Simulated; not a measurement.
# Ag3Bi3S6, r2SCAN: a self-consistent calculation at fixed positions

Program: an electronic-structure code (development build), plane waves with its own PAW datasets. The cell is strained, with displaced atoms. It was generated, and needn't be a real material.

## Input

Lengths are in Å, energies in eV and positions fractional. Keys for the starting density, mixing and convergence are left out.

```yaml
crystal:
  lattice:
    - [2.056161, 3.388814, -0.056415]
    - [-1.960029, 3.333313, -0.056492]
    - [0.000364, -0.305273, 19.196666]
  atoms:
    - { symbol: Ag, position: [0.937304, 0.08706, 0.993394] }
    - { symbol: Ag, position: [0.363562, 0.297389, 0.669019] }
    - { symbol: Ag, position: [0.656956, 0.738537, 0.327979] }
    - { symbol: Bi, position: [0.899325, 0.047418, 0.50117] }
    - { symbol: Bi, position: [0.33601, 0.376386, 0.161017] }
    - { symbol: Bi, position: [0.662305, 0.65828, 0.857355] }
    - { symbol: S, position: [0.049987, 0.976239, 0.235389] }
    - { symbol: S, position: [0.99652, 0.049778, 0.754403] }
    - { symbol: S, position: [0.313986, 0.328458, 0.920481] }
    - { symbol: S, position: [0.595357, 0.665498, 0.066928] }
    - { symbol: S, position: [0.308749, 0.324913, 0.398386] }
    - { symbol: S, position: [0.656708, 0.670101, 0.599565] }
kpoints:
  mp_grid: { grid: [5, 5, 1], shift: [0.5, 0.5, 0.5] }
magnetization:
  spin_polarized: false
scf:
  occupations: { method: fermi_dirac }
  lower_state_search: "off"
hamiltonian:
  pseudopotentials: { kind: paw }
  xc: r2scan
basis:
  ecutwfc: 500
```

## Result

- Free energy: -65481.2921 eV per cell, -5456.7743 eV per atom (its zero depends on the PAW datasets)
- Energy extrapolated to zero smearing: -65481.2884 eV per cell
- Valence electrons: 138
- k-points at the start of the run: 13
- Spin: not polarised

Electrons near each atom are the smooth valence density's integral over a sphere (radii in Å: Ag 1.40, Bi 1.40, S 1.32). The spheres may overlap, only waves up to 11 Å⁻¹ are summed, and the values aren't ionic charges.

| Atom | Electrons |
|---|---|
| Ag 1 | 18.12 |
| Ag 2 | 17.98 |
| Ag 3 | 18.00 |
| Bi 4 | 12.57 |
| Bi 5 | 12.75 |
| Bi 6 | 12.75 |
| S 7 | 5.41 |
| S 8 | 5.21 |
| S 9 | 5.57 |
| S 10 | 5.39 |
| S 11 | 5.29 |
| S 12 | 5.28 |

Long-wave Fourier components of the smooth valence density, as the integral over the cell of the density times exp(-iG·r), in electrons:

| h k l | d, Å | Re | Im |
|---|---|---|---|
| 0 0 1 | 19.189 | 4.79 | 0.13 |
| 0 0 2 | 9.594 | 2.17 | 1.84 |
| 0 0 3 | 6.396 | 18.2 | 7.45 |
| 0 0 4 | 4.797 | -4.30 | 6.24 |
| 0 0 5 | 3.838 | -7.11 | 1.90 |
| 1 0 0 | 3.490 | -6.63 | 9.18 |
| 1 0 -1 | 3.443 | 3.02 | -0.39 |
| 1 0 1 | 3.424 | 11.7 | -0.40 |
| 0 1 0 | 3.404 | 4.18 | -8.57 |
| 0 1 -1 | 3.362 | -14.0 | -2.43 |
| 1 1 0 | 3.359 | -1.76 | 2.08 |
| 0 1 1 | 3.342 | 12.7 | -4.02 |
| 1 1 -1 | 3.327 | 14.7 | -9.49 |
| 1 0 -2 | 3.297 | 45.4 | 8.47 |

This state isn't known to be the ground state.
